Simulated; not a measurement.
# SiF2, r2SCANh: a self-consistent calculation at fixed positions

Program: an electronic-structure code (development build), plane waves with its own PAW datasets. The cell is a known structure type with other elements put in, at an estimated volume. It was generated, and needn't be a real material.

## Input

Lengths are in Å, energies in eV and positions fractional. Keys for the starting density, mixing and convergence are left out.

```yaml
crystal:
  lattice:
    - [3.255272, 0.0, 0.0]
    - [-1.627636, 2.819149, 0.0]
    - [0.0, 0.0, 5.103475]
  atoms:
    - { symbol: Si, position: [0.0, 0.0, 0.0] }
    - { symbol: F, position: [0.33333, 0.66667, 0.265] }
    - { symbol: F, position: [0.66667, 0.33333, 0.735] }
kpoints:
  mp_grid: { grid: [4, 4, 2], shift: [0, 0, 0] }
magnetization:
  spin_polarized: false
scf:
  occupations: { method: cold, width: 0.1383 }
hamiltonian:
  pseudopotentials: { kind: paw }
  xc: r2scanh
basis:
  ecutwfc: 500
```

## Result

The hybrid ran on the mesh above. Its free energy and density were then corrected to a 6×6×4 mesh, by adding the change that an r2SCAN run showed between the two meshes.

- Free energy: -2256.1811 eV per cell, -752.0604 eV per atom (its zero depends on the PAW datasets)
- Valence electrons: 18
- k-points at the start of the run: 8
- Spin: not polarised

Electrons near each atom are the smooth valence density's integral over a sphere (radii in Å: Si 1.40, F 0.96). The spheres may overlap, only waves up to 11 Å⁻¹ are summed, and the values aren't ionic charges.

| Atom | Electrons |
|---|---|
| Si 1 | 2.57 |
| F 2 | 6.65 |
| F 3 | 6.65 |

Long-wave Fourier components of the smooth valence density, as its integral over the cell times exp(-iG·r), in electrons:

| h k l | d, Å | Re | Im |
|---|---|---|---|
| 0 0 1 | 5.104 | 0.95 | 0.00 |
| 0 1 0 | 2.819 | -4.58 | 0.00 |
| 1 0 0 | 2.819 | -4.58 | 0.00 |
| 1 -1 0 | 2.819 | -4.58 | 0.00 |
| 0 0 2 | 2.552 | -9.14 | 0.00 |
| 0 1 1 | 2.468 | 9.24 | 0.00 |
| 0 1 -1 | 2.468 | -7.46 | 0.00 |
| 1 0 1 | 2.468 | -7.46 | 0.00 |
| 1 0 -1 | 2.468 | 9.24 | 0.00 |
| 1 -1 1 | 2.468 | 9.24 | 0.00 |
| 1 -1 -1 | 2.468 | -7.46 | 0.00 |
| 0 1 2 | 1.892 | 2.60 | 0.00 |
| 0 1 -2 | 1.892 | 4.82 | 0.00 |
| 1 0 2 | 1.892 | 4.82 | 0.00 |

This state isn't known to be the ground state.
